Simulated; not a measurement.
# SbBa2O6DyN, a composed functional: a self-consistent calculation at fixed positions

Program: an electronic-structure code (development build), plane waves with its own PAW datasets. The cell is a crystal's, with a point defect. It was generated, and needn't be a real material.

## Input

Lengths are in Å, energies in eV and positions fractional. Keys for the starting density, mixing and convergence are left out.

```yaml
crystal:
  lattice:
    - [0.016504, 4.283024, 4.325]
    - [4.291265, -0.004393, 4.345897]
    - [4.258192, 4.270848, 0.02868]
  atoms:
    - { symbol: Sb, position: [0.986137, 0.979474, 0.007758] }
    - { symbol: Ba, position: [0.275806, 0.257389, 0.262362] }
    - { symbol: Ba, position: [0.760598, 0.727289, 0.787029] }
    - { symbol: O, position: [0.73, 0.236041, 0.25321] }
    - { symbol: O, position: [0.229824, 0.780914, 0.220282] }
    - { symbol: O, position: [0.260316, 0.739756, 0.732369] }
    - { symbol: O, position: [0.775187, 0.232939, 0.775691] }
    - { symbol: O, position: [0.248577, 0.233666, 0.76216] }
    - { symbol: O, position: [0.751898, 0.763386, 0.233069] }
    - { symbol: Dy, position: [0.521825, 0.499751, 0.483354] }
    - { symbol: "N", position: [0.734305, 0.95536, 0.013302] }
kpoints:
  mp_grid: { grid: [4, 4, 4], shift: [0.0, 0.0, 0.5] }
magnetization:
  spin_polarized: false
scf:
  occupations: { method: fermi_dirac }
  lower_state_search: standard
hamiltonian:
  pseudopotentials: { kind: paw }
  xc: { exchange: r2scan, correlation: pbe }
total_charge: -1
basis:
  ecutwfc: 500
```

## Result

- Free energy: -32821.0899 eV per cell, -2983.7354 eV per atom (its zero depends on the PAW datasets)
- Energy extrapolated to zero smearing: -32820.9658 eV per cell
- Valence electrons: 97
- k-points at the start of the run: 32
- Spin: not polarised

Electrons near each atom are the smooth valence density's integral over a sphere (radii in Å: Sb 1.40, Ba 1.40, O 0.95, Dy 1.40, N 1.02). The spheres may overlap, only waves up to 11 Å⁻¹ are summed, and the values aren't ionic charges.

| Atom | Electrons |
|---|---|
| Sb 1 | 14.88 |
| Ba 2 | 7.44 |
| Ba 3 | 7.52 |
| O 4 | 5.77 |
| O 5 | 5.75 |
| O 6 | 5.75 |
| O 7 | 5.91 |
| O 8 | 5.67 |
| O 9 | 6.30 |
| Dy 10 | 18.26 |
| N 11 | 6.45 |

Long-wave Fourier components of the smooth valence density, as its integral over the cell times exp(-iG·r), in electrons:

| h k l | d, Å | Re | Im |
|---|---|---|---|
| 0 1 0 | 4.975 | 1.14 | 2.39 |
| 1 1 1 | 4.968 | -2.85 | 6.35 |
| 1 0 0 | 4.942 | -4.95 | 7.57 |
| 0 0 1 | 4.924 | 3.02 | -2.48 |
| 1 1 0 | 4.321 | 24.0 | 5.30 |
| 1 0 1 | 4.279 | 26.5 | 8.10 |
| 0 1 1 | 4.266 | 29.9 | 3.16 |
| 1 2 1 | 3.054 | 17.2 | 0.68 |
| 2 1 1 | 3.043 | 15.5 | -1.56 |
| 0 1 -1 | 3.038 | 23.1 | 3.61 |
| 1 -1 0 | 3.027 | 19.9 | 0.18 |
| 1 0 -1 | 3.018 | 18.2 | 1.82 |
| 1 1 2 | 3.015 | 18.3 | 1.63 |
| 2 2 1 | 2.609 | -5.82 | 3.40 |

This state isn't known to be the ground state.
